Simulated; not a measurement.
# Li2Hg4, r2SCAN: a self-consistent calculation at fixed positions

Program: an electronic-structure code (development build), plane waves with its own PAW datasets. The cell is a known structure type with other elements put in, then strained and with its atoms displaced. It was generated, and needn't be a real material.

## Input

Lengths are in Å, energies in eV and positions fractional. Keys for the starting density, mixing and convergence are left out.

```yaml
crystal:
  lattice:
    - [-3.000546, 2.937561, 2.549124]
    - [2.934257, -2.955717, 2.492857]
    - [3.034933, 2.990104, -2.570349]
  atoms:
    - { symbol: Li, position: [0.228547, 0.231287, 0.991364] }
    - { symbol: Li, position: [0.751066, 0.758556, 0.029117] }
    - { symbol: Hg, position: [0.652609, 0.151756, 0.787649] }
    - { symbol: Hg, position: [0.147944, 0.352731, 0.49916] }
    - { symbol: Hg, position: [0.335111, 0.842916, 0.183438] }
    - { symbol: Hg, position: [0.861529, 0.66687, 0.521564] }
kpoints:
  mp_grid: { grid: [5, 5, 4], shift: [0.0, 0.0, 0.5] }
magnetization:
  spin_polarized: false
scf:
  occupations: { method: fermi_dirac }
  lower_state_search: "off"
hamiltonian:
  pseudopotentials: { kind: paw }
  xc: r2scan
basis:
  ecutwfc: 500
```

## Result

- Free energy: -55719.7676 eV per cell, -9286.6279 eV per atom (its zero depends on the PAW datasets)
- Energy extrapolated to zero smearing: -55719.7394 eV per cell
- Valence electrons: 86
- k-points at the start of the run: 50
- Spin: not polarised

Electrons near each atom are the smooth valence density's integral over a sphere (radii in Å: Li 1.40, Hg 1.40). The spheres may overlap, only waves up to 11 Å⁻¹ are summed, and the values aren't ionic charges.

| Atom | Electrons |
|---|---|
| Li 1 | 3.49 |
| Li 2 | 3.46 |
| Hg 3 | 18.87 |
| Hg 4 | 18.89 |
| Hg 5 | 18.89 |
| Hg 6 | 18.89 |

Long-wave Fourier components of the smooth valence density, as its integral over the cell times exp(-iG·r), in electrons:

| h k l | d, Å | Re | Im |
|---|---|---|---|
| 0 0 1 | 4.229 | -16.5 | 2.63 |
| 1 -1 0 | 4.181 | -16.8 | -0.22 |
| 1 0 -1 | 3.901 | 1.45 | -1.59 |
| 0 1 -1 | 3.853 | 0.18 | 1.36 |
| 1 0 0 | 3.827 | 2.67 | -1.14 |
| 0 1 0 | 3.802 | 0.83 | 1.28 |
| 1 -1 -1 | 2.984 | -13.0 | -0.04 |
| 1 -1 1 | 2.964 | -10.9 | -0.89 |
| 1 1 -1 | 2.520 | 38.9 | -1.86 |
| 1 0 -2 | 2.391 | 28.0 | -1.77 |
| 0 1 -2 | 2.375 | -32.0 | 2.10 |
| 2 -1 -1 | 2.367 | -31.6 | -0.92 |
| 2 -1 0 | 2.345 | 28.4 | 0.65 |
| 1 0 1 | 2.340 | -31.0 | -1.18 |

This state isn't known to be the ground state.
